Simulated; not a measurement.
# Mg2V4O8, PBE +U: a self-consistent calculation at fixed positions

Program: an electronic-structure code (development build), plane waves with its own PAW datasets. The cell matches entry 9009793 of the Crystallography Open Database, at 1.036 times its volume per atom.

## Input

Lengths are in Å, energies in eV and positions fractional. Keys for the starting density, mixing and convergence are left out.

```yaml
crystal:
  lattice:
    - [0.0, 4.24748684, 4.24748684]
    - [4.24748684, 0.0, 4.24748684]
    - [4.24748684, 4.24748684, 0.0]
  atoms:
    - { symbol: Mg, position: [0.0, 0.0, 0.0] }
    - { symbol: Mg, position: [0.25, 0.25, 0.25] }
    - { symbol: V, position: [0.625, 0.625, 0.625], spin: 2.0 }
    - { symbol: V, position: [0.125, 0.625, 0.625], spin: 2.0 }
    - { symbol: V, position: [0.625, 0.625, 0.125], spin: -2.0 }
    - { symbol: V, position: [0.625, 0.125, 0.625], spin: -2.0 }
    - { symbol: O, position: [0.389, 0.389, 0.389] }
    - { symbol: O, position: [0.417, 0.861, 0.861] }
    - { symbol: O, position: [0.389, 0.389, 0.833] }
    - { symbol: O, position: [0.861, 0.417, 0.861] }
    - { symbol: O, position: [0.833, 0.389, 0.389] }
    - { symbol: O, position: [0.861, 0.861, 0.861] }
    - { symbol: O, position: [0.389, 0.833, 0.389] }
    - { symbol: O, position: [0.861, 0.861, 0.417] }
kpoints:
  mp_grid: { grid: [4, 4, 4], shift: [0.0, 0.0, 0.0] }
magnetization:
  spin_polarized: true
scf:
  occupations: { method: fermi_dirac }
hamiltonian:
  pseudopotentials: { kind: paw }
  xc: pbe
  hubbard:
    projectors: all-electron-ortho-atomic
    sites: [{ species: V, l: d, u_eff: 6.24 }]
basis:
  ecutwfc: 420
```

## Result

- Free energy: -20035.7711 eV per cell, -1431.1265 eV per atom (its zero depends on the PAW datasets)
- Energy extrapolated to zero smearing: -20035.7711 eV per cell
- Valence electrons: 120
- k-points at the start of the run: 36 (the crystal's symmetry wasn't imposed)
- Spin: collinear
- Total spin moment of the cell: about 0.0 μB

Electrons near each atom are the smooth valence density's integral over a sphere (radii in Å: Mg 1.40, V 1.40, O 0.95). The spheres may overlap, only waves up to 11 Å⁻¹ are summed, and the values aren't ionic charges. The spin moments are the program's own, from other spheres that don't overlap.

| Atom | Electrons | Spin moment, μB |
|---|---|---|
| Mg 1 | 9.45 | 0.00 |
| Mg 2 | 9.45 | 0.00 |
| V 3 | 12.79 | 1.56 |
| V 4 | 12.80 | 1.56 |
| V 5 | 12.79 | -1.56 |
| V 6 | 12.80 | -1.56 |
| O 7 | 5.82 | 0.01 |
| O 8 | 5.82 | 0.00 |
| O 9 | 5.82 | -0.01 |
| O 10 | 5.82 | 0.00 |
| O 11 | 5.82 | 0.00 |
| O 12 | 5.82 | 0.01 |
| O 13 | 5.82 | 0.00 |
| O 14 | 5.82 | -0.01 |

Long-wave Fourier components of the smooth valence density, as its integral over the cell times exp(-iG·r), in electrons:

| h k l | d, Å | Re | Im |
|---|---|---|---|
| 0 0 1 | 4.905 | -10.6 | 10.6 |
| 0 1 0 | 4.905 | -10.6 | 10.6 |
| 1 0 0 | 4.905 | -10.6 | 10.6 |
| 1 1 1 | 4.905 | -10.6 | -10.6 |
| 1 1 0 | 4.247 | 0.00 | -0.03 |
| 0 1 -1 | 3.003 | 15.4 | 0.00 |
| 1 0 -1 | 3.003 | 15.3 | 0.00 |
| 1 1 2 | 3.003 | 15.3 | 0.00 |
| 1 2 1 | 3.003 | 15.3 | 0.00 |
| 1 -1 0 | 3.003 | 15.3 | 0.00 |
| 2 1 1 | 3.003 | 15.4 | 0.00 |
| 0 1 2 | 2.561 | 15.8 | 15.8 |
| 0 2 1 | 2.561 | 16.0 | 16.0 |
| 1 0 2 | 2.561 | 15.8 | 15.8 |

This state isn't known to be the ground state.
